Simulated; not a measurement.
# Ce2BaMnO5, PBE: a self-consistent calculation at fixed positions

Program: an electronic-structure code (development build), plane waves with its own PAW datasets. The cell is a known structure type with other elements put in, at an estimated volume. It was generated, and needn't be a real material.

## Input

Lengths are in Å, energies in eV and positions fractional. Keys for the starting density, mixing and convergence are left out.

```yaml
crystal:
  lattice:
    - [0.0, 6.00267922, 0.0]
    - [3.92052278, 0.0, 0.0]
    - [1.96026139, 3.00133961, -5.90275642]
  atoms:
    - { symbol: Ce, position: [0.2031, 0.2031, 0.5938] }
    - { symbol: Ce, position: [0.7969, 0.7969, 0.4062] }
    - { symbol: Ba, position: [0.5, 0.0, 0.0] }
    - { symbol: Mn, position: [0.0, 0.5, 0.0] }
    - { symbol: O, position: [0.3897, 0.6507, 0.6986] }
    - { symbol: O, position: [0.9117, 0.6507, 0.6986] }
    - { symbol: O, position: [0.6103, 0.3493, 0.3014] }
    - { symbol: O, position: [0.0883, 0.3493, 0.3014] }
    - { symbol: O, position: [0.0, 0.0, 0.0] }
kpoints:
  mp_grid: { grid: [4, 5, 3], shift: [0.0, 0.5, 0.0] }
magnetization:
  spin_polarized: true
scf:
  occupations: { method: fermi_dirac }
hamiltonian:
  pseudopotentials: { kind: paw }
  xc: pbe
basis:
  ecutwfc: 420
```

## Result

- Free energy: -25848.6976 eV per cell, -2872.0775 eV per atom (its zero depends on the PAW datasets)
- Energy extrapolated to zero smearing: -25848.5365 eV per cell
- Valence electrons: 79
- k-points at the start of the run: 31
- Spin: collinear
- Total spin moment of the cell: about -2.6 μB

Electrons near each atom are the smooth valence density's integral over a sphere (radii in Å: Ce 1.40, Ba 1.40, Mn 1.40, O 0.95). The spheres may overlap, only waves up to 11 Å⁻¹ are summed, and the values aren't ionic charges. The spin moments are the program's own, from other spheres that don't overlap.

| Atom | Electrons | Spin moment, μB |
|---|---|---|
| Ce 1 | 9.45 | 0.65 |
| Ce 2 | 9.45 | 0.65 |
| Ba 3 | 7.36 | 0.04 |
| Mn 4 | 14.62 | -3.42 |
| O 5 | 5.63 | -0.06 |
| O 6 | 5.63 | -0.06 |
| O 7 | 5.63 | -0.06 |
| O 8 | 5.63 | -0.06 |
| O 9 | 5.76 | -0.08 |

Long-wave Fourier components of the smooth valence density, as its integral over the cell times exp(-iG·r), in electrons:

| h k l | d, Å | Re | Im |
|---|---|---|---|
| 0 0 1 | 5.903 | 3.94 | 0.00 |
| 1 0 0 | 5.351 | 17.8 | 0.00 |
| 1 0 1 | 5.351 | 17.8 | 0.00 |
| 0 1 0 | 3.721 | -10.0 | 0.00 |
| 0 1 1 | 3.721 | -10.0 | 0.00 |
| 1 0 2 | 3.291 | 2.13 | 0.00 |
| 1 0 -1 | 3.291 | 2.13 | 0.00 |
| 1 1 1 | 3.282 | -0.70 | 0.00 |
| 1 -1 0 | 3.282 | -0.70 | 0.00 |
| 2 0 1 | 3.001 | 9.61 | 0.00 |
| 0 0 2 | 2.951 | 7.13 | 0.00 |
| 1 1 0 | 2.869 | -15.6 | 0.00 |
| 1 1 2 | 2.869 | -15.6 | 0.00 |
| 1 -1 1 | 2.869 | -15.6 | 0.00 |

This state isn't known to be the ground state. An open f shell has many self-consistent states, and a run often ends in a higher one.
